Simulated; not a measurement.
# Cr6S7SnSe, a composed functional: a self-consistent calculation at fixed positions

Program: an electronic-structure code (development build), plane waves with its own PAW datasets. The cell is a crystal's, with a point defect. It was generated, and needn't be a real material.

## Input

Lengths are in Å, energies in eV and positions fractional. Keys for the starting density, mixing and convergence are left out.

```yaml
crystal:
  lattice:
    - [6.614472, 0.034993, -0.001182]
    - [0.081166, 6.576138, -0.015131]
    - [0.045235, 0.030715, 6.686059]
  atoms:
    - { symbol: Cr, position: [0.238787, 0.563622, 0.402808] }
    - { symbol: Cr, position: [0.422386, 0.230472, 0.528949] }
    - { symbol: Cr, position: [0.599771, 0.396447, 0.200934] }
    - { symbol: Cr, position: [0.757911, 0.441707, 0.615796] }
    - { symbol: Cr, position: [0.574162, 0.759991, 0.436297] }
    - { symbol: Cr, position: [0.42689, 0.618833, 0.768829] }
    - { symbol: S, position: [0.763973, 0.146359, 0.387344] }
    - { symbol: S, position: [0.371481, 0.748072, 0.14669] }
    - { symbol: S, position: [0.16318, 0.340301, 0.741663] }
    - { symbol: S, position: [0.237526, 0.842199, 0.606651] }
    - { symbol: S, position: [0.587371, 0.250299, 0.855416] }
    - { symbol: S, position: [0.861311, 0.663953, 0.232797] }
    - { symbol: Sn, position: [0.984976, 0.985687, 0.97839] }
    - { symbol: Se, position: [0.209506, 0.224695, 0.260763] }
    - { symbol: S, position: [0.759118, 0.765049, 0.723925] }
kpoints:
  mp_grid: { grid: [3, 3, 3], shift: [0.5, 0.0, 0.0] }
magnetization:
  spin_polarized: false
scf:
  occupations: { method: cold, width: 0.0391 }
  lower_state_search: "off"
hamiltonian:
  pseudopotentials: { kind: paw }
  xc: { exchange: slater, correlation: pbe }
basis:
  ecutwfc: 420
```

## Result

- Free energy: -36926.6937 eV per cell, -2461.7796 eV per atom (its zero depends on the PAW datasets)
- Energy extrapolated to zero smearing: -36926.6945 eV per cell
- Valence electrons: 156
- k-points at the start of the run: 14
- Spin: not polarised

Electrons near each atom are the smooth valence density's integral over a sphere (radii in Å: Cr 1.40, S 1.32, Sn 1.40, Se 1.40). The spheres may overlap, only waves up to 11 Å⁻¹ are summed, and the values aren't ionic charges.

| Atom | Electrons |
|---|---|
| Cr 1 | 13.56 |
| Cr 2 | 13.57 |
| Cr 3 | 13.20 |
| Cr 4 | 13.42 |
| Cr 5 | 13.56 |
| Cr 6 | 13.45 |
| S 7 | 5.22 |
| S 8 | 5.25 |
| S 9 | 5.15 |
| S 10 | 5.34 |
| S 11 | 5.23 |
| S 12 | 5.14 |
| Sn 13 | 11.96 |
| Se 14 | 15.04 |
| S 15 | 5.39 |

Long-wave Fourier components of the smooth valence density, as its integral over the cell times exp(-iG·r), in electrons:

| h k l | d, Å | Re | Im |
|---|---|---|---|
| 0 0 1 | 6.686 | -29.9 | -9.10 |
| 1 0 0 | 6.613 | -27.8 | -7.83 |
| 0 1 0 | 6.576 | -25.3 | -6.58 |
| 1 0 1 | 4.717 | 11.6 | 2.16 |
| 1 1 0 | 4.705 | 15.9 | -4.65 |
| 0 1 1 | 4.694 | 6.93 | -1.00 |
| 1 0 -1 | 4.686 | 29.5 | 6.20 |
| 0 1 -1 | 4.683 | 28.1 | 1.65 |
| 1 -1 0 | 4.622 | 26.1 | 0.25 |
| 1 1 1 | 3.859 | 21.8 | 10.9 |
| 1 1 -1 | 3.836 | 14.9 | -8.44 |
| 1 -1 1 | 3.808 | 10.0 | -9.41 |
| 1 -1 -1 | 3.797 | 10.6 | 3.98 |
| 0 0 2 | 3.343 | -9.17 | 1.66 |

This state isn't known to be the ground state.
